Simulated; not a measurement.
# CsMg4As3, r2SCAN: a self-consistent calculation at fixed positions

Program: an electronic-structure code (development build), plane waves with its own PAW datasets. The cell is a known structure type with other elements put in, then strained and with its atoms displaced. It was generated, and needn't be a real material.

## Input

Lengths are in Å, energies in eV and positions fractional. Keys for the starting density, mixing and convergence are left out.

```yaml
crystal:
  lattice:
    - [4.187003, 0.00603, 0.028727]
    - [0.00603, 4.107171, -0.025133]
    - [0.072669, -0.063576, 10.41453]
  atoms:
    - { symbol: Cs, position: [0.97847, 0.02205, 0.502284] }
    - { symbol: Mg, position: [0.995794, 0.544722, 0.150195] }
    - { symbol: Mg, position: [0.512862, 0.026152, 0.137935] }
    - { symbol: Mg, position: [0.007447, 0.499092, 0.842567] }
    - { symbol: Mg, position: [0.518699, 0.975093, 0.838914] }
    - { symbol: As, position: [0.498692, 0.457273, 0.276495] }
    - { symbol: As, position: [0.502516, 0.460698, 0.722388] }
    - { symbol: As, position: [0.98128, 0.984095, 0.019831] }
kpoints:
  mp_grid: { grid: [4, 5, 2], shift: [0.0, 0.0, 0.5] }
magnetization:
  spin_polarized: false
scf:
  occupations: { method: fermi_dirac, width: 0.1399 }
  lower_state_search: "off"
hamiltonian:
  pseudopotentials: { kind: paw }
  xc: r2scan
basis:
  ecutwfc: 500
```

## Result

- Free energy: -27989.2246 eV per cell, -3498.6531 eV per atom (its zero depends on the PAW datasets)
- Energy extrapolated to zero smearing: -27989.2196 eV per cell
- Valence electrons: 94
- k-points at the start of the run: 20
- Spin: not polarised

Electrons near each atom are the smooth valence density's integral over a sphere (radii in Å: Cs 1.40, Mg 1.40, As 1.40). The spheres may overlap, only waves up to 11 Å⁻¹ are summed, and the values aren't ionic charges.

| Atom | Electrons |
|---|---|
| Cs 1 | 6.71 |
| Mg 2 | 9.43 |
| Mg 3 | 9.51 |
| Mg 4 | 9.23 |
| Mg 5 | 9.29 |
| As 6 | 14.37 |
| As 7 | 14.46 |
| As 8 | 14.59 |

Long-wave Fourier components of the smooth valence density, as its integral over the cell times exp(-iG·r), in electrons:

| h k l | d, Å | Re | Im |
|---|---|---|---|
| 0 0 1 | 10.413 | 23.5 | -0.71 |
| 0 0 2 | 5.207 | -17.4 | -4.60 |
| 1 0 0 | 4.187 | -7.54 | 3.64 |
| 0 1 0 | 4.107 | -6.66 | -3.52 |
| 1 0 1 | 3.903 | 10.9 | -0.23 |
| 1 0 -1 | 3.866 | 10.7 | 3.41 |
| 0 1 -1 | 3.837 | 11.6 | 5.07 |
| 0 1 1 | 3.805 | 11.0 | 2.61 |
| 0 0 3 | 3.471 | -11.3 | -7.87 |
| 1 0 2 | 3.285 | 34.3 | -0.94 |
| 0 1 -2 | 3.244 | 34.1 | 8.10 |
| 1 0 -2 | 3.241 | 32.5 | 3.38 |
| 0 1 2 | 3.205 | 33.8 | 1.60 |
| 1 1 0 | 2.936 | 4.40 | 10.7 |

This state isn't known to be the ground state.
